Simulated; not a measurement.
# Cr2S4Li2Ti3N3, r2SCAN: a self-consistent calculation at fixed positions

Program: an electronic-structure code (development build), plane waves with its own PAW datasets. The cell is a stack of two films. It was generated, and needn't be a real material.

## Input

Lengths are in Å, energies in eV and positions fractional. Keys for the starting density, mixing and convergence are left out.

```yaml
crystal:
  lattice:
    - [3.287571, 0.002752, -0.03206]
    - [1.641401, -2.876802, -0.030887]
    - [-0.208538, 0.111587, 21.333737]
  atoms:
    - { symbol: Cr, position: [0.121903, 0.544826, 0.036603] }
    - { symbol: Cr, position: [0.132408, 0.505288, 0.364911] }
    - { symbol: S, position: [0.43936, 0.875038, 0.114601] }
    - { symbol: S, position: [0.414526, 0.876035, 0.439538] }
    - { symbol: S, position: [0.789324, 0.219089, 0.29031] }
    - { symbol: S, position: [0.781839, 0.225483, 0.620289] }
    - { symbol: Li, position: [0.125145, 0.516646, 0.202499] }
    - { symbol: Li, position: [0.138215, 0.520981, 0.531655] }
    - { symbol: Ti, position: [0.606402, 0.832389, 0.696089] }
    - { symbol: Ti, position: [0.938419, 0.17112, 0.796915] }
    - { symbol: Ti, position: [0.277409, 0.515675, 0.895628] }
    - { symbol: "N", position: [0.263056, 0.493759, 0.748612] }
    - { symbol: "N", position: [0.602589, 0.846603, 0.84566] }
    - { symbol: "N", position: [0.938751, 0.154431, 0.95021] }
kpoints:
  mp_grid: { grid: [6, 6, 1], shift: [0.0, 0.5, 0.5] }
magnetization:
  spin_polarized: false
scf:
  occupations: { method: fermi_dirac, width: 0.0301 }
  lower_state_search: "off"
hamiltonian:
  pseudopotentials: { kind: paw }
  xc: r2scan
basis:
  ecutwfc: 500
```

## Result

- Free energy: -19478.9005 eV per cell, -1391.3500 eV per atom (its zero depends on the PAW datasets)
- Energy extrapolated to zero smearing: -19478.8842 eV per cell
- Valence electrons: 109
- k-points at the start of the run: 18
- Spin: not polarised

Electrons near each atom are the smooth valence density's integral over a sphere (radii in Å: Cr 1.40, S 1.32, Li 1.40, Ti 1.40, N 1.02). The spheres may overlap, only waves up to 11 Å⁻¹ are summed, and the values aren't ionic charges.

| Atom | Electrons |
|---|---|
| Cr 1 | 12.86 |
| Cr 2 | 13.23 |
| S 3 | 5.31 |
| S 4 | 5.36 |
| S 5 | 5.38 |
| S 6 | 5.49 |
| Li 7 | 2.59 |
| Li 8 | 2.53 |
| Ti 9 | 11.13 |
| Ti 10 | 11.40 |
| Ti 11 | 11.09 |
| N 12 | 4.95 |
| N 13 | 4.98 |
| N 14 | 4.67 |

Long-wave Fourier components of the smooth valence density, as its integral over the cell times exp(-iG·r), in electrons:

| h k l | d, Å | Re | Im |
|---|---|---|---|
| 0 0 1 | 21.330 | 11.9 | 16.8 |
| 0 0 2 | 10.665 | -7.24 | 17.6 |
| 0 0 3 | 7.110 | 13.2 | -15.9 |
| 0 0 4 | 5.332 | -8.44 | -6.30 |
| 0 0 5 | 4.266 | -0.84 | -1.51 |
| 0 0 6 | 3.555 | 0.51 | -14.1 |
| 0 0 7 | 3.047 | -7.77 | -4.36 |
| 0 1 0 | 2.878 | -16.6 | 2.29 |
| 1 0 0 | 2.857 | 11.6 | -12.8 |
| 0 1 -1 | 2.856 | -5.19 | -9.34 |
| 1 1 0 | 2.852 | -8.62 | 12.8 |
| 0 1 1 | 2.848 | -4.19 | 9.07 |
| 1 0 -1 | 2.836 | 14.3 | 0.00 |
| 1 1 -1 | 2.835 | -2.77 | 0.01 |

This state isn't known to be the ground state.
